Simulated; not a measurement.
# Ta8Al2P6, r2SCAN: a self-consistent calculation at fixed positions

Program: an electronic-structure code (development build), plane waves with its own PAW datasets. The cell is a known structure type with other elements put in, then strained and with its atoms displaced. It was generated, and needn't be a real material.

## Input

Lengths are in Å, energies in eV and positions fractional. Keys for the starting density, mixing and convergence are left out.

```yaml
crystal:
  lattice:
    - [1.705633, 2.9478, -0.010054]
    - [-1.675543, 2.930427, -0.032127]
    - [0.171002, -0.188667, 25.924815]
  atoms:
    - { symbol: Ta, position: [0.354442, 0.335758, 0.057333] }
    - { symbol: Ta, position: [0.66996, 0.627162, 0.559911] }
    - { symbol: Ta, position: [0.284931, 0.376559, 0.444293] }
    - { symbol: Ta, position: [0.684615, 0.691831, 0.940444] }
    - { symbol: Ta, position: [0.044304, 0.904803, 0.165495] }
    - { symbol: Ta, position: [0.025373, 0.934781, 0.659597] }
    - { symbol: Ta, position: [0.949829, 0.012794, 0.336111] }
    - { symbol: Ta, position: [0.015168, 0.01341, 0.836543] }
    - { symbol: Al, position: [0.316478, 0.271757, 0.247094] }
    - { symbol: Al, position: [0.675623, 0.603074, 0.745165] }
    - { symbol: P, position: [0.708856, 0.672734, 0.110676] }
    - { symbol: P, position: [0.24272, 0.28208, 0.606256] }
    - { symbol: P, position: [0.623036, 0.736211, 0.397519] }
    - { symbol: P, position: [0.34878, 0.330804, 0.885883] }
    - { symbol: P, position: [0.986615, 0.996316, 0.996912] }
    - { symbol: P, position: [0.026043, 0.96298, 0.491707] }
kpoints:
  mp_grid: { grid: [6, 6, 1], shift: [0.0, 0.5, 0.5] }
magnetization:
  spin_polarized: false
scf:
  occupations: { method: fermi_dirac, width: 0.0527 }
  lower_state_search: "off"
hamiltonian:
  pseudopotentials: { kind: paw }
  xc: r2scan
basis:
  ecutwfc: 500
```

## Result

- Free energy: -85190.0300 eV per cell, -5324.3769 eV per atom (its zero depends on the PAW datasets)
- Energy extrapolated to zero smearing: -85189.9854 eV per cell
- Valence electrons: 140
- k-points at the start of the run: 18
- Spin: not polarised

Electrons near each atom are the smooth valence density's integral over a sphere (radii in Å: Ta 1.40, Al 1.40, P 1.39). The spheres may overlap, only waves up to 11 Å⁻¹ are summed, and the values aren't ionic charges.

| Atom | Electrons |
|---|---|
| Ta 1 | 11.63 |
| Ta 2 | 11.82 |
| Ta 3 | 12.25 |
| Ta 4 | 11.69 |
| Ta 5 | 11.40 |
| Ta 6 | 11.44 |
| Ta 7 | 11.12 |
| Ta 8 | 11.44 |
| Al 9 | 1.97 |
| Al 10 | 1.90 |
| P 11 | 5.73 |
| P 12 | 6.24 |
| P 13 | 5.71 |
| P 14 | 5.80 |
| P 15 | 5.40 |
| P 16 | 5.64 |

Long-wave Fourier components of the smooth valence density, as its integral over the cell times exp(-iG·r), in electrons:

| h k l | d, Å | Re | Im |
|---|---|---|---|
| 0 0 1 | 25.921 | -0.76 | 0.23 |
| 0 0 2 | 12.960 | 22.0 | -0.02 |
| 0 0 3 | 8.640 | -1.41 | 1.39 |
| 0 0 4 | 6.480 | -23.0 | 1.11 |
| 0 0 5 | 5.184 | 1.71 | -2.76 |
| 0 0 6 | 4.320 | 10.9 | 2.24 |
| 0 0 7 | 3.703 | 0.40 | -4.00 |
| 0 0 8 | 3.240 | -26.7 | 2.27 |
| 1 0 0 | 2.944 | 14.5 | -1.78 |
| 1 1 0 | 2.939 | 10.5 | 4.22 |
| 1 0 1 | 2.926 | -5.73 | 1.31 |
| 1 1 -1 | 2.925 | -9.49 | 2.18 |
| 1 0 -1 | 2.924 | 1.42 | 0.41 |
| 0 1 0 | 2.917 | 9.91 | 6.00 |

This state isn't known to be the ground state.
